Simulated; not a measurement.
# P2Sr3O8, PBE: a self-consistent calculation at fixed positions

Program: an electronic-structure code (development build), plane waves with its own PAW datasets. The cell is strained, with displaced atoms. It was generated, and needn't be a real material.

## Input

Lengths are in Å, energies in eV and positions fractional. Keys for the starting density, mixing and convergence are left out.

```yaml
crystal:
  lattice:
    - [5.44882, -0.000699, 3.4e-05]
    - [-2.725015, 4.715411, -0.000336]
    - [-2.72457, 1.571586, 6.656616]
  atoms:
    - { symbol: P, position: [0.409714, 0.59851, 0.217139] }
    - { symbol: P, position: [0.596216, 0.39875, 0.786253] }
    - { symbol: Sr, position: [0.998386, 0.99472, 0.004374] }
    - { symbol: Sr, position: [0.207883, 0.796236, 0.618327] }
    - { symbol: Sr, position: [0.793415, 0.205938, 0.378031] }
    - { symbol: O, position: [0.326888, 0.672573, 0.98417] }
    - { symbol: O, position: [0.670758, 0.333121, 0.009925] }
    - { symbol: O, position: [0.275735, 0.72133, 0.300109] }
    - { symbol: O, position: [0.276963, 0.259073, 0.301803] }
    - { symbol: O, position: [0.751434, 0.728002, 0.302095] }
    - { symbol: O, position: [0.727001, 0.280907, 0.697533] }
    - { symbol: O, position: [0.250848, 0.278336, 0.699296] }
    - { symbol: O, position: [0.720186, 0.743107, 0.696846] }
kpoints:
  mp_grid: { grid: [4, 4, 3], shift: [0.0, 0.0, 0.5] }
magnetization:
  spin_polarized: false
scf:
  occupations: { method: fermi_dirac }
  lower_state_search: "off"
hamiltonian:
  pseudopotentials: { kind: paw }
  xc: pbe
basis:
  ecutwfc: 420
```

## Result

- Free energy: -16700.9784 eV per cell, -1284.6906 eV per atom (its zero depends on the PAW datasets)
- Energy extrapolated to zero smearing: -16700.9784 eV per cell
- Valence electrons: 88
- k-points at the start of the run: 26
- Spin: not polarised

Electrons near each atom are the smooth valence density's integral over a sphere (radii in Å: P 1.39, Sr 1.40, O 0.95). The spheres may overlap, only waves up to 11 Å⁻¹ are summed, and the values aren't ionic charges.

| Atom | Electrons |
|---|---|
| P 1 | 9.24 |
| P 2 | 9.39 |
| Sr 3 | 8.02 |
| Sr 4 | 8.04 |
| Sr 5 | 8.03 |
| O 6 | 5.87 |
| O 7 | 5.94 |
| O 8 | 5.87 |
| O 9 | 5.87 |
| O 10 | 5.86 |
| O 11 | 5.87 |
| O 12 | 5.84 |
| O 13 | 5.85 |

Long-wave Fourier components of the smooth valence density, as the integral over the cell of the density times exp(-iG·r), in electrons:

| h k l | d, Å | Re | Im |
|---|---|---|---|
| 0 0 1 | 6.657 | -1.62 | -0.14 |
| 1 -1 -1 | 4.592 | -3.86 | -0.04 |
| 1 0 0 | 4.591 | -3.13 | 0.08 |
| 0 1 0 | 4.589 | -3.65 | 0.32 |
| 1 -1 0 | 4.266 | 2.65 | -0.05 |
| 1 0 -1 | 4.265 | 2.59 | 0.37 |
| 0 1 1 | 4.263 | 2.78 | -0.25 |
| 1 -1 -2 | 3.429 | -4.04 | -0.26 |
| 1 0 1 | 3.429 | -4.30 | -0.28 |
| 0 1 -1 | 3.428 | -4.50 | 0.48 |
| 0 0 2 | 3.328 | -11.1 | 0.03 |
| 1 -1 1 | 3.049 | 8.78 | -0.53 |
| 1 0 -2 | 3.048 | 8.40 | 0.35 |
| 0 1 2 | 3.047 | 8.95 | -0.01 |

This state isn't known to be the ground state.
